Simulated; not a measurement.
# Ag5S4PCl2, a composed functional: a self-consistent calculation at fixed positions

Program: an electronic-structure code (development build), plane waves with its own PAW datasets. The cell is strained, with displaced atoms. It was generated, and needn't be a real material.

## Input

Lengths are in Å, energies in eV and positions fractional. Keys for the starting density, mixing and convergence are left out.

```yaml
crystal:
  lattice:
    - [-7.583927, 0.029165, 0.005704]
    - [-0.00483, -0.02834, 6.406468]
    - [-0.024308, 5.654164, 3.178111]
  atoms:
    - { symbol: Ag, position: [0.501771, 0.401755, 0.995783] }
    - { symbol: Ag, position: [0.779826, 0.68005, 0.379707] }
    - { symbol: Ag, position: [0.221036, 0.064204, 0.622232] }
    - { symbol: Ag, position: [0.219473, 0.684721, 0.378182] }
    - { symbol: Ag, position: [0.780887, 0.06819, 0.621466] }
    - { symbol: S, position: [1.0e-06, 0.412963, 0.703347] }
    - { symbol: S, position: [0.00258, 0.111922, 0.299537] }
    - { symbol: P, position: [0.001203, 0.461896, 0.997873] }
    - { symbol: S, position: [0.225226, 0.634758, 0.005225] }
    - { symbol: S, position: [0.774323, 0.647801, 0.002836] }
    - { symbol: Cl, position: [0.500174, 0.940991, 0.347692] }
    - { symbol: Cl, position: [0.50581, 0.288364, 0.654635] }
kpoints:
  mp_grid: { grid: [3, 3, 3], shift: [0.0, 0.5, 0.0] }
magnetization:
  spin_polarized: false
scf:
  occupations: { method: gaussian, width: 0.0755 }
  lower_state_search: "off"
hamiltonian:
  pseudopotentials: { kind: paw }
  xc: { exchange: r2scan, correlation: pbesol }
basis:
  ecutwfc: 500
```

## Result

- Free energy: -44636.2568 eV per cell, -3719.6881 eV per atom (its zero depends on the PAW datasets)
- Energy extrapolated to zero smearing: -44636.2568 eV per cell
- Valence electrons: 138
- k-points at the start of the run: 14
- Spin: not polarised

Electrons near each atom are the smooth valence density's integral over a sphere (radii in Å: Ag 1.40, S 1.32, P 1.39, Cl 1.28). The spheres may overlap, only waves up to 11 Å⁻¹ are summed, and the values aren't ionic charges.

| Atom | Electrons |
|---|---|
| Ag 1 | 17.91 |
| Ag 2 | 17.92 |
| Ag 3 | 17.89 |
| Ag 4 | 17.91 |
| Ag 5 | 17.92 |
| S 6 | 5.47 |
| S 7 | 5.41 |
| P 8 | 5.30 |
| S 9 | 5.52 |
| S 10 | 5.46 |
| Cl 11 | 6.23 |
| Cl 12 | 6.24 |

Long-wave Fourier components of the smooth valence density, as its integral over the cell times exp(-iG·r), in electrons:

| h k l | d, Å | Re | Im |
|---|---|---|---|
| 1 0 0 | 7.584 | -0.75 | 0.30 |
| 0 0 1 | 5.668 | -28.0 | 0.42 |
| 0 1 0 | 5.599 | -2.62 | 4.65 |
| 0 1 1 | 5.556 | -0.74 | 5.59 |
| 1 0 1 | 4.557 | -16.7 | -0.52 |
| 1 0 -1 | 4.523 | -16.1 | 0.37 |
| 1 -1 0 | 4.510 | 7.50 | -11.2 |
| 1 1 0 | 4.499 | 8.55 | 10.1 |
| 1 1 1 | 4.493 | 7.55 | 11.9 |
| 1 -1 -1 | 4.471 | 8.62 | -10.3 |
| 2 0 0 | 3.792 | -27.6 | -0.64 |
| 0 1 -1 | 3.267 | -56.3 | -27.1 |
| 0 1 2 | 3.242 | -55.5 | -27.9 |
| 0 2 1 | 3.203 | -0.71 | 54.1 |

This state isn't known to be the ground state.
